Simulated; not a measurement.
# In2Te4Pb2, ωPBEh: a self-consistent calculation at fixed positions

Program: an electronic-structure code (development build), plane waves with its own PAW datasets. The cell is a known structure type with other elements put in, at an estimated volume. It was generated, and needn't be a real material.

## Input

Lengths are in Å, energies in eV and positions fractional. Keys for the starting density, mixing and convergence are left out.

```yaml
crystal:
  lattice:
    - [0.0, 6.615596, 0.0]
    - [6.615596, 0.0, 0.0]
    - [3.307798, 3.307798, -6.46149]
  atoms:
    - { symbol: In, position: [0.5, 0.5, 0.0] }
    - { symbol: In, position: [0.25, 0.75, 0.5] }
    - { symbol: Te, position: [0.375, 0.3868, 0.75] }
    - { symbol: Te, position: [0.6132, 0.125, 0.25] }
    - { symbol: Te, position: [0.875, 0.8632, 0.75] }
    - { symbol: Te, position: [0.1368, 0.625, 0.25] }
    - { symbol: Pb, position: [0.0, 0.0, 0.0] }
    - { symbol: Pb, position: [0.75, 0.25, 0.5] }
kpoints:
  mp_grid: { grid: [2, 2, 2], shift: [0, 0, 0] }
magnetization:
  spin_polarized: false
scf:
  occupations: { method: fermi_dirac, width: 0.1161 }
hamiltonian:
  pseudopotentials: { kind: paw }
  xc: wpbeh
basis:
  ecutwfc: 420
```

## Result

The hybrid ran on the mesh above. Its free energy and density were then corrected to a 3×3×3 mesh, by adding the change that a PBE run showed between the two meshes.

- Free energy: -62916.0094 eV per cell, -7864.5012 eV per atom (its zero depends on the PAW datasets)
- Valence electrons: 118
- k-points at the start of the run: 4
- Spin: not polarised

Electrons near each atom are the smooth valence density's integral over a sphere (radii in Å: In 1.40, Te 1.40, Pb 1.40). The spheres may overlap, only waves up to 11 Å⁻¹ are summed, and the values aren't ionic charges.

| Atom | Electrons |
|---|---|
| In 1 | 11.49 |
| In 2 | 11.49 |
| Te 3 | 14.22 |
| Te 4 | 14.22 |
| Te 5 | 14.22 |
| Te 6 | 14.22 |
| Pb 7 | 12.08 |
| Pb 8 | 12.08 |

Long-wave Fourier components of the smooth valence density, as its integral over the cell times exp(-iG·r), in electrons:

| h k l | d, Å | Re | Im |
|---|---|---|---|
| 0 1 0 | 5.889 | -0.85 | 0.85 |
| 0 1 1 | 5.889 | -0.85 | -0.85 |
| 1 0 0 | 5.889 | -0.85 | -0.85 |
| 1 0 1 | 5.889 | -0.85 | 0.85 |
| 1 1 0 | 3.789 | 36.1 | 44.7 |
| 1 1 2 | 3.789 | 36.1 | -44.7 |
| 1 -1 1 | 3.789 | 36.1 | 44.7 |
| 1 -1 -1 | 3.789 | 36.1 | -44.7 |
| 0 1 2 | 3.610 | 1.32 | -1.32 |
| 0 1 -1 | 3.610 | 1.32 | 1.32 |
| 1 0 2 | 3.610 | 1.32 | 1.32 |
| 1 0 -1 | 3.610 | 1.32 | -1.32 |
| 0 2 1 | 3.308 | -7.67 | 0.00 |
| 2 0 1 | 3.308 | -7.67 | 0.00 |

This state isn't known to be the ground state.
